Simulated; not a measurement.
# Rh3LuB, PBE: a self-consistent calculation at fixed positions

Program: an electronic-structure code (development build), plane waves with its own PAW datasets. The cell is strained, with displaced atoms. It was generated, and needn't be a real material.

## Input

Lengths are in Å, energies in eV and positions fractional. Keys for the starting density, mixing and convergence are left out.

```yaml
crystal:
  lattice:
    - [4.174846, -0.000102, 0.000117]
    - [-0.000102, 4.174376, 0.0006]
    - [0.000117, 0.0006, 4.176263]
  atoms:
    - { symbol: Rh, position: [0.996593, 0.507247, 0.497035] }
    - { symbol: Rh, position: [0.502601, 0.002827, 0.50552] }
    - { symbol: Rh, position: [0.502069, 0.495063, 0.003737] }
    - { symbol: Lu, position: [0.003291, 0.001989, 0.005495] }
    - { symbol: B, position: [0.502571, 0.505204, 0.492764] }
kpoints:
  mp_grid: { grid: [4, 4, 4], shift: [0.0, 0.0, 0.0] }
magnetization:
  spin_polarized: false
scf:
  occupations: { method: fermi_dirac }
  lower_state_search: "off"
hamiltonian:
  pseudopotentials: { kind: paw }
  xc: pbe
basis:
  ecutwfc: 420
```

## Result

- Free energy: -34101.0125 eV per cell, -6820.2025 eV per atom (its zero depends on the PAW datasets)
- Energy extrapolated to zero smearing: -34100.9682 eV per cell
- Valence electrons: 79
- k-points at the start of the run: 36
- Spin: not polarised

Electrons near each atom are the smooth valence density's integral over a sphere (radii in Å: Rh 1.40, Lu 1.40, B 1.15). The spheres may overlap, only waves up to 11 Å⁻¹ are summed, and the values aren't ionic charges.

| Atom | Electrons |
|---|---|
| Rh 1 | 16.48 |
| Rh 2 | 16.47 |
| Rh 3 | 16.48 |
| Lu 4 | 22.97 |
| B 5 | 3.48 |

Long-wave Fourier components of the smooth valence density, as its integral over the cell times exp(-iG·r), in electrons:

| h k l | d, Å | Re | Im |
|---|---|---|---|
| 0 0 1 | 4.176 | 4.89 | -0.89 |
| 1 0 0 | 4.175 | 4.89 | 0.29 |
| 0 1 0 | 4.174 | 4.91 | -0.23 |
| 0 1 1 | 2.953 | 7.74 | -0.59 |
| 1 0 1 | 2.953 | 7.72 | -1.47 |
| 1 0 -1 | 2.953 | 7.74 | 0.19 |
| 0 1 -1 | 2.952 | 7.73 | -1.18 |
| 1 -1 0 | 2.952 | 7.76 | -1.31 |
| 1 1 0 | 2.952 | 7.74 | 0.17 |
| 1 1 1 | 2.411 | 39.6 | -1.68 |
| 1 -1 -1 | 2.411 | 39.6 | 0.98 |
| 1 -1 1 | 2.410 | 39.6 | -0.82 |
| 1 1 -1 | 2.410 | 39.6 | 0.12 |
| 0 0 2 | 2.088 | 34.9 | -1.41 |

This state isn't known to be the ground state.
